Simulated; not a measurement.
# N4P2Li2, PBEsol: a self-consistent calculation at fixed positions

Program: an electronic-structure code (development build), plane waves with its own PAW datasets. The cell matches entry 1540914 of the Crystallography Open Database, at 1.018 times its volume per atom.

## Input

Lengths are in Å, energies in eV and positions fractional. Keys for the starting density, mixing and convergence are left out.

```yaml
crystal:
  lattice:
    - [0.0, 4.602, 0.0]
    - [4.602, 0.0, 0.0]
    - [2.301, 2.301, -3.580004]
  atoms:
    - { symbol: "N", position: [0.375, 0.2949, 0.75] }
    - { symbol: "N", position: [0.7051, 0.125, 0.25] }
    - { symbol: "N", position: [0.875, 0.9551, 0.75] }
    - { symbol: "N", position: [0.0449, 0.625, 0.25] }
    - { symbol: P, position: [0.0, 0.0, 0.0] }
    - { symbol: P, position: [0.75, 0.25, 0.5] }
    - { symbol: Li, position: [0.5, 0.5, 0.0] }
    - { symbol: Li, position: [0.25, 0.75, 0.5] }
kpoints:
  mp_grid: { grid: [5, 5, 5], shift: [0.0, 0.0, 0.0] }
magnetization:
  spin_polarized: false
scf:
  occupations: { method: gaussian, width: 0.0162 }
  lower_state_search: "off"
hamiltonian:
  pseudopotentials: { kind: paw }
  xc: pbesol
basis:
  ecutwfc: 420
```

## Result

- Free energy: -3407.3332 eV per cell, -425.9167 eV per atom (its zero depends on the PAW datasets)
- Energy extrapolated to zero smearing: -3407.3332 eV per cell
- Valence electrons: 36
- k-points at the start of the run: 18
- Spin: not polarised

Electrons near each atom are the smooth valence density's integral over a sphere (radii in Å: N 1.02, P 1.39, Li 1.40). The spheres may overlap, only waves up to 11 Å⁻¹ are summed, and the values aren't ionic charges.

| Atom | Electrons |
|---|---|
| N 1 | 5.30 |
| N 2 | 5.30 |
| N 3 | 5.30 |
| N 4 | 5.30 |
| P 5 | 7.53 |
| P 6 | 7.53 |
| Li 7 | 3.25 |
| Li 8 | 3.25 |

Long-wave Fourier components of the smooth valence density, as its integral over the cell times exp(-iG·r), in electrons:

| h k l | d, Å | Re | Im |
|---|---|---|---|
| 0 1 0 | 3.871 | 3.04 | -3.04 |
| 0 1 1 | 3.871 | 3.04 | 3.04 |
| 1 0 0 | 3.871 | 3.04 | 3.04 |
| 1 0 1 | 3.871 | 3.04 | -3.04 |
| 1 1 0 | 2.408 | 5.01 | 9.95 |
| 1 1 2 | 2.408 | 5.01 | -9.95 |
| 1 -1 1 | 2.408 | 5.01 | 9.95 |
| 1 -1 -1 | 2.408 | 5.01 | -9.95 |
| 0 2 1 | 2.301 | -3.45 | 0.00 |
| 2 0 1 | 2.301 | -3.45 | 0.00 |
| 0 1 2 | 2.119 | -2.72 | 2.72 |
| 0 1 -1 | 2.119 | -2.72 | -2.72 |
| 1 0 2 | 2.119 | -2.72 | -2.72 |
| 1 0 -1 | 2.119 | -2.72 | 2.72 |

This state isn't known to be the ground state.
